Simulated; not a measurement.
# Dy4Ru4B8, a composed functional: a self-consistent calculation at fixed positions

Program: an electronic-structure code (development build), plane waves with its own PAW datasets. The cell is a known structure type with other elements put in, then strained and with its atoms displaced. It was generated, and needn't be a real material.

## Input

Lengths are in Å, energies in eV and positions fractional. Keys for the starting density, mixing and convergence are left out.

```yaml
crystal:
  lattice:
    - [5.975653, 0.062786, 0.017459]
    - [0.056517, 5.290774, -0.013913]
    - [0.018886, -0.01672, 6.546736]
  atoms:
    - { symbol: Dy, position: [0.015685, 0.234918, 0.171756] }
    - { symbol: Dy, position: [0.498623, 0.755518, 0.685717] }
    - { symbol: Dy, position: [0.506234, 0.241737, 0.344446] }
    - { symbol: Dy, position: [0.990073, 0.766465, 0.848793] }
    - { symbol: Ru, position: [0.191348, 0.243698, 0.673639] }
    - { symbol: Ru, position: [0.320476, 0.756652, 0.176841] }
    - { symbol: Ru, position: [0.684469, 0.240188, 0.811239] }
    - { symbol: Ru, position: [0.83309, 0.734325, 0.32975] }
    - { symbol: B, position: [0.351475, 0.101662, 0.965079] }
    - { symbol: B, position: [0.128307, 0.894937, 0.445264] }
    - { symbol: B, position: [0.854382, 0.40538, 0.532174] }
    - { symbol: B, position: [0.640278, 0.593259, 0.04316] }
    - { symbol: B, position: [0.660694, 0.93059, 0.053225] }
    - { symbol: B, position: [0.855302, 0.086088, 0.522901] }
    - { symbol: B, position: [0.138664, 0.597469, 0.460666] }
    - { symbol: B, position: [0.371152, 0.412417, 0.975353] }
kpoints:
  mp_grid: { grid: [3, 4, 3], shift: [0.0, 0.0, 0.0] }
magnetization:
  spin_polarized: false
scf:
  occupations: { method: fermi_dirac }
  lower_state_search: standard
hamiltonian:
  pseudopotentials: { kind: paw }
  xc: { exchange: r2scan, correlation: pbe }
basis:
  ecutwfc: 500
```

## Result

- Free energy: -67269.3456 eV per cell, -4204.3341 eV per atom (its zero depends on the PAW datasets)
- Energy extrapolated to zero smearing: -67268.8774 eV per cell
- Valence electrons: 168
- k-points at the start of the run: 19
- Spin: not polarised

Electrons near each atom are the smooth valence density's integral over a sphere (radii in Å: Dy 1.40, Ru 1.40, B 1.15). The spheres may overlap, only waves up to 11 Å⁻¹ are summed, and the values aren't ionic charges.

| Atom | Electrons |
|---|---|
| Dy 1 | 18.00 |
| Dy 2 | 17.94 |
| Dy 3 | 17.98 |
| Dy 4 | 17.95 |
| Ru 5 | 15.23 |
| Ru 6 | 15.38 |
| Ru 7 | 15.31 |
| Ru 8 | 15.51 |
| B 9 | 3.13 |
| B 10 | 3.33 |
| B 11 | 3.12 |
| B 12 | 3.01 |
| B 13 | 2.98 |
| B 14 | 3.14 |
| B 15 | 3.22 |
| B 16 | 3.12 |

Long-wave Fourier components of the smooth valence density, as its integral over the cell times exp(-iG·r), in electrons:

| h k l | d, Å | Re | Im |
|---|---|---|---|
| 0 0 1 | 6.547 | 0.02 | -0.20 |
| 1 0 0 | 5.975 | 0.58 | -0.40 |
| 0 1 0 | 5.290 | 5.47 | -0.16 |
| 1 0 1 | 4.426 | 9.43 | -5.14 |
| 1 0 -1 | 4.400 | 14.0 | 2.77 |
| 0 1 -1 | 4.125 | 8.63 | 3.07 |
| 0 1 1 | 4.104 | -4.97 | 5.60 |
| 1 1 0 | 4.003 | -0.07 | 0.93 |
| 1 -1 0 | 3.920 | 2.35 | -2.74 |
| 1 1 -1 | 3.415 | 12.6 | -1.57 |
| 1 1 1 | 3.415 | 11.9 | -1.02 |
| 1 -1 1 | 3.374 | -10.1 | 3.36 |
| 1 -1 -1 | 3.351 | -5.38 | 1.70 |
| 0 0 2 | 3.273 | -40.3 | 3.57 |

This state isn't known to be the ground state.
